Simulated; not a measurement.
# Cu2Ce2Sn2, r2SCAN: a self-consistent calculation at fixed positions

Program: an electronic-structure code (development build), plane waves with its own PAW datasets. The cell is strained, with displaced atoms. It was generated, and needn't be a real material.

## Input

Lengths are in Å, energies in eV and positions fractional. Keys for the starting density, mixing and convergence are left out.

```yaml
crystal:
  lattice:
    - [2.313735, 3.937248, 0.000669]
    - [-2.32991, 3.946587, 0.001895]
    - [-0.002104, 0.002541, 7.91582]
  atoms:
    - { symbol: Cu, position: [0.351523, 0.332869, 0.252032], spin: 1.0 }
    - { symbol: Cu, position: [0.635216, 0.660841, 0.752866], spin: 1.0 }
    - { symbol: Ce, position: [0.999503, 0.988627, 0.005687], spin: 1.0 }
    - { symbol: Ce, position: [0.000433, 0.989658, 0.488661], spin: 1.0 }
    - { symbol: Sn, position: [0.336193, 0.32014, 0.745437] }
    - { symbol: Sn, position: [0.674644, 0.65127, 0.261691] }
kpoints:
  mp_grid: { grid: [5, 5, 3], shift: [0.5, 0.5, 0.0] }
magnetization:
  spin_polarized: true
scf:
  occupations: { method: fermi_dirac }
hamiltonian:
  pseudopotentials: { kind: paw }
  xc: r2scan
basis:
  ecutwfc: 500
```

## Result

- Free energy: -38522.5753 eV per cell, -6420.4292 eV per atom (its zero depends on the PAW datasets)
- Energy extrapolated to zero smearing: -38522.5262 eV per cell
- Valence electrons: 90
- k-points at the start of the run: 38
- Spin: collinear
- Total spin moment of the cell: about 2.1 μB

Electrons near each atom are the smooth valence density's integral over a sphere (radii in Å: Cu 1.40, Ce 1.40, Sn 1.40). The spheres may overlap, only waves up to 11 Å⁻¹ are summed, and the values aren't ionic charges. The spin moments are the program's own, from other spheres that don't overlap.

| Atom | Electrons | Spin moment, μB |
|---|---|---|
| Cu 1 | 18.52 | -0.01 |
| Cu 2 | 18.49 | -0.01 |
| Ce 3 | 9.25 | 1.02 |
| Ce 4 | 9.28 | 0.98 |
| Sn 5 | 12.47 | -0.02 |
| Sn 6 | 12.52 | -0.02 |

Long-wave Fourier components of the smooth valence density, as its integral over the cell times exp(-iG·r), in electrons:

| h k l | d, Å | Re | Im |
|---|---|---|---|
| 0 0 1 | 7.916 | -1.20 | -1.05 |
| 0 1 0 | 4.008 | -13.6 | -0.33 |
| 1 0 0 | 3.994 | -16.9 | -0.51 |
| 0 0 2 | 3.958 | -39.1 | 2.38 |
| 1 1 0 | 3.942 | -8.13 | -0.35 |
| 0 1 1 | 3.577 | -10.2 | 0.41 |
| 0 1 -1 | 3.575 | 11.1 | -0.15 |
| 1 0 -1 | 3.566 | 8.27 | 2.24 |
| 1 0 1 | 3.566 | -7.49 | -2.20 |
| 1 1 1 | 3.530 | 13.7 | 0.28 |
| 1 1 -1 | 3.528 | -12.8 | -0.26 |
| 0 1 2 | 2.817 | 28.8 | 0.95 |
| 0 1 -2 | 2.815 | 31.7 | 2.22 |
| 1 0 -2 | 2.812 | 34.7 | 1.10 |

This state isn't known to be the ground state. An open f shell has many self-consistent states, and a run often ends in a higher one.
